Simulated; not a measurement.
# V2O4Rh2Sm2, PBE: a self-consistent calculation at fixed positions

Program: an electronic-structure code (development build), plane waves with its own PAW datasets. The cell is a stack of two films. It was generated, and needn't be a real material.

## Input

Lengths are in Å, energies in eV and positions fractional. Keys for the starting density, mixing and convergence are left out.

```yaml
crystal:
  lattice:
    - [3.170157, -0.013689, -0.001482]
    - [0.017294, -4.021654, 0.006523]
    - [-0.005699, -0.019852, 12.132044]
  atoms:
    - { symbol: V, position: [0.555031, 0.37439, 0.221933] }
    - { symbol: V, position: [0.043158, 0.908923, 0.03774] }
    - { symbol: O, position: [0.556916, 0.650556, 0.349528] }
    - { symbol: O, position: [0.079132, 0.16885, 0.322471] }
    - { symbol: O, position: [0.553028, 0.037917, 0.133474] }
    - { symbol: O, position: [0.032233, 0.575021, 0.133898] }
    - { symbol: Rh, position: [0.435115, 0.064813, 0.659824] }
    - { symbol: Rh, position: [0.364006, 0.064179, 0.872933] }
    - { symbol: Sm, position: [0.85791, 0.606706, 0.492919] }
    - { symbol: Sm, position: [0.89812, 0.573996, 0.748239] }
kpoints:
  mp_grid: { grid: [6, 5, 2], shift: [0.0, 0.0, 0.0] }
magnetization:
  spin_polarized: false
scf:
  occupations: { method: fermi_dirac }
  lower_state_search: "off"
hamiltonian:
  pseudopotentials: { kind: paw }
  xc: pbe
basis:
  ecutwfc: 420
```

## Result

- Free energy: -37382.2835 eV per cell, -3738.2284 eV per atom (its zero depends on the PAW datasets)
- Energy extrapolated to zero smearing: -37381.5080 eV per cell
- Valence electrons: 116
- k-points at the start of the run: 32
- Spin: not polarised

Electrons near each atom are the smooth valence density's integral over a sphere (radii in Å: V 1.40, O 0.95, Rh 1.40, Sm 1.40). The spheres may overlap, only waves up to 11 Å⁻¹ are summed, and the values aren't ionic charges.

| Atom | Electrons |
|---|---|
| V 1 | 13.03 |
| V 2 | 12.75 |
| O 3 | 5.68 |
| O 4 | 5.47 |
| O 5 | 5.77 |
| O 6 | 5.73 |
| Rh 7 | 16.38 |
| Rh 8 | 16.30 |
| Sm 9 | 13.95 |
| Sm 10 | 14.03 |

Long-wave Fourier components of the smooth valence density, as its integral over the cell times exp(-iG·r), in electrons:

| h k l | d, Å | Re | Im |
|---|---|---|---|
| 0 0 1 | 12.132 | 3.45 | 6.13 |
| 0 0 2 | 6.066 | -13.9 | -8.06 |
| 0 0 3 | 4.044 | -2.79 | -6.19 |
| 0 1 0 | 4.021 | 6.94 | 0.71 |
| 0 1 1 | 3.821 | 15.9 | 10.3 |
| 0 1 -1 | 3.814 | 19.7 | -16.8 |
| 0 1 2 | 3.357 | 8.69 | 13.2 |
| 0 1 -2 | 3.347 | 7.46 | 16.9 |
| 1 0 0 | 3.170 | -4.50 | 0.22 |
| 1 0 -1 | 3.068 | -4.55 | -10.5 |
| 1 0 1 | 3.066 | 8.63 | -12.9 |
| 0 0 4 | 3.033 | -2.83 | 3.17 |
| 0 1 3 | 2.856 | 33.4 | 6.65 |
| 0 1 -3 | 2.847 | -1.74 | -8.74 |

This state isn't known to be the ground state.
